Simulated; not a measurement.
# InPd, r2SCAN with spin-orbit coupling: a self-consistent calculation at fixed positions

Program: an electronic-structure code (development build), plane waves with its own PAW datasets. The cell is a known structure type with other elements put in, then strained and with its atoms displaced. It was generated, and needn't be a real material.

## Input

Lengths are in Å, energies in eV and positions fractional. Keys for the starting density, mixing and convergence are left out.

```yaml
crystal:
  lattice:
    - [3.411533, -0.08514, 0.017421]
    - [-0.08514, 3.374882, -0.016581]
    - [0.017421, -0.016581, 3.562639]
  atoms:
    - { symbol: In, position: [0.966638, 0.094059, 0.036411] }
    - { symbol: Pd, position: [0.499183, 0.471706, 0.453761], spin: 1, spin_axis: [0.00489, -0.00465, 0.99998] }
kpoints:
  mp_grid: { grid: [5, 5, 5], shift: [0.0, 0.5, 0.5] }
magnetization:
  noncollinear: true
  spin_orbit: true
scf:
  occupations: { method: methfessel_paxton, width: 0.2629 }
hamiltonian:
  pseudopotentials: { kind: paw_fr }
  xc: r2scan
basis:
  ecutwfc: 500
```

## Result

- Free energy: -12581.2498 eV per cell, -6290.6249 eV per atom (its zero depends on the PAW datasets)
- Energy extrapolated to zero smearing: -12581.2511 eV per cell
- Valence electrons: 31
- k-points at the start of the run: 125
- Spin: spinor wavefunctions, with every site's spin moment under 0.01 μB

Electrons near each atom are the smooth valence density's integral over a sphere (radii in Å: In 1.40, Pd 1.40). The spheres may overlap, only waves up to 11 Å⁻¹ are summed, and the values aren't ionic charges.

| Atom | Electrons |
|---|---|
| In 1 | 11.46 |
| Pd 2 | 17.26 |

Long-wave Fourier components of the smooth valence density, as its integral over the cell times exp(-iG·r), in electrons:

| h k l | d, Å | Re | Im |
|---|---|---|---|
| 0 0 1 | 3.562 | -4.21 | -5.78 |
| 1 0 0 | 3.408 | -4.66 | 1.68 |
| 0 1 0 | 3.372 | -5.64 | -6.94 |
| 1 0 1 | 2.475 | 15.5 | 2.73 |
| 0 1 -1 | 2.460 | 15.4 | -3.28 |
| 1 -1 0 | 2.459 | 13.8 | 2.75 |
| 1 0 -1 | 2.451 | 14.8 | -0.12 |
| 0 1 1 | 2.438 | 12.7 | -0.11 |
| 1 1 0 | 2.339 | 14.4 | -0.50 |
| 1 -1 1 | 2.037 | -3.47 | 1.75 |
| 1 -1 -1 | 2.011 | -4.21 | 7.48 |
| 1 1 1 | 1.956 | -2.60 | -5.92 |
| 1 1 -1 | 1.955 | -2.58 | 0.07 |
| 0 0 2 | 1.781 | 8.71 | 1.62 |

This state isn't known to be the ground state.
